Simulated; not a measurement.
# Co8Pu4, PBE +U: a self-consistent calculation at fixed positions

Program: an electronic-structure code (development build), plane waves with its own PAW datasets. The cell matches entry 1524238 of the Crystallography Open Database, at 1.037 times its volume per atom.

## Input

Lengths are in Å, energies in eV and positions fractional. Keys for the starting density, mixing and convergence are left out.

```yaml
crystal:
  lattice:
    - [3.56391849, 7.12783699, 3.56391849]
    - [3.56391849, 0.0, 3.56391849]
    - [-3.56391849, 0.0, 3.56391849]
  atoms:
    - { symbol: Co, position: [0.125, 0.625, 0.5], spin: 3.0 }
    - { symbol: Co, position: [0.625, 0.625, 0.0], spin: -3.0 }
    - { symbol: Co, position: [0.375, 0.625, 0.75], spin: 3.0 }
    - { symbol: Co, position: [0.875, 0.625, 0.25], spin: -3.0 }
    - { symbol: Co, position: [0.375, 0.625, 0.25], spin: 3.0 }
    - { symbol: Co, position: [0.875, 0.625, 0.75], spin: -3.0 }
    - { symbol: Co, position: [0.125, 0.125, 0.5], spin: 3.0 }
    - { symbol: Co, position: [0.625, 0.125, 0.0], spin: -3.0 }
    - { symbol: Pu, position: [0.0, 0.0, 0.0], spin: 5.0 }
    - { symbol: Pu, position: [0.5, 0.0, 0.5], spin: -5.0 }
    - { symbol: Pu, position: [0.25, 0.25, 0.0], spin: 5.0 }
    - { symbol: Pu, position: [0.75, 0.25, 0.5], spin: -5.0 }
kpoints:
  mp_grid: { grid: [3, 5, 4], shift: [0.5, 0.0, 0.5] }
magnetization:
  spin_polarized: true
scf:
  occupations: { method: fermi_dirac }
hamiltonian:
  pseudopotentials: { kind: paw }
  xc: pbe
  hubbard:
    projectors: all-electron-ortho-atomic
    sites: [{ species: Co, l: d, u_eff: 6.58 }]
basis:
  ecutwfc: 420
```

## Result

- Free energy: -101271.2860 eV per cell, -8439.2738 eV per atom (its zero depends on the PAW datasets)
- Energy extrapolated to zero smearing: -101270.9509 eV per cell
- Valence electrons: 200
- k-points at the start of the run: 30 (the crystal's symmetry wasn't imposed)
- Spin: collinear
- Total spin moment of the cell: about -8.6 μB

Electrons near each atom are the smooth valence density's integral over a sphere (radii in Å: Co 1.39, Pu 1.40). The spheres may overlap, only waves up to 11 Å⁻¹ are summed, and the values aren't ionic charges. The spin moments are the program's own, from other spheres that don't overlap.

| Atom | Electrons | Spin moment, μB |
|---|---|---|
| Co 1 | 16.88 | 1.78 |
| Co 2 | 16.88 | 1.78 |
| Co 3 | 16.88 | 1.79 |
| Co 4 | 16.88 | 1.79 |
| Co 5 | 16.88 | 1.79 |
| Co 6 | 16.88 | 1.79 |
| Co 7 | 16.88 | 1.78 |
| Co 8 | 16.88 | 1.78 |
| Pu 9 | 13.55 | -5.08 |
| Pu 10 | 13.55 | -5.08 |
| Pu 11 | 13.55 | -5.08 |
| Pu 12 | 13.55 | -5.08 |

Long-wave Fourier components of the smooth valence density, as the integral over the cell of the density times exp(-iG·r), in electrons:

| h k l | d, Å | Re | Im |
|---|---|---|---|
| 1 0 -1 | 4.115 | -19.8 | 19.8 |
| 2 1 0 | 4.115 | -19.8 | -19.8 |
| 0 1 0 | 4.115 | -19.8 | 19.8 |
| 1 0 1 | 4.115 | -19.8 | 19.8 |
| 1 -1 1 | 2.520 | 22.8 | 0.00 |
| 1 -1 -1 | 2.520 | 22.8 | 0.00 |
| 3 1 1 | 2.520 | 22.8 | 0.00 |
| 3 1 -1 | 2.520 | 22.8 | 0.00 |
| 0 0 2 | 2.520 | 22.8 | 0.00 |
| 2 2 0 | 2.520 | 22.8 | 0.00 |
| 4 1 0 | 2.149 | 37.1 | -37.1 |
| 2 -1 0 | 2.149 | 37.1 | -37.1 |
| 3 0 1 | 2.149 | 37.1 | 37.1 |
| 3 0 -1 | 2.149 | 37.1 | 37.1 |

This state isn't known to be the ground state. An open f shell has many self-consistent states, and a run often ends in a higher one.
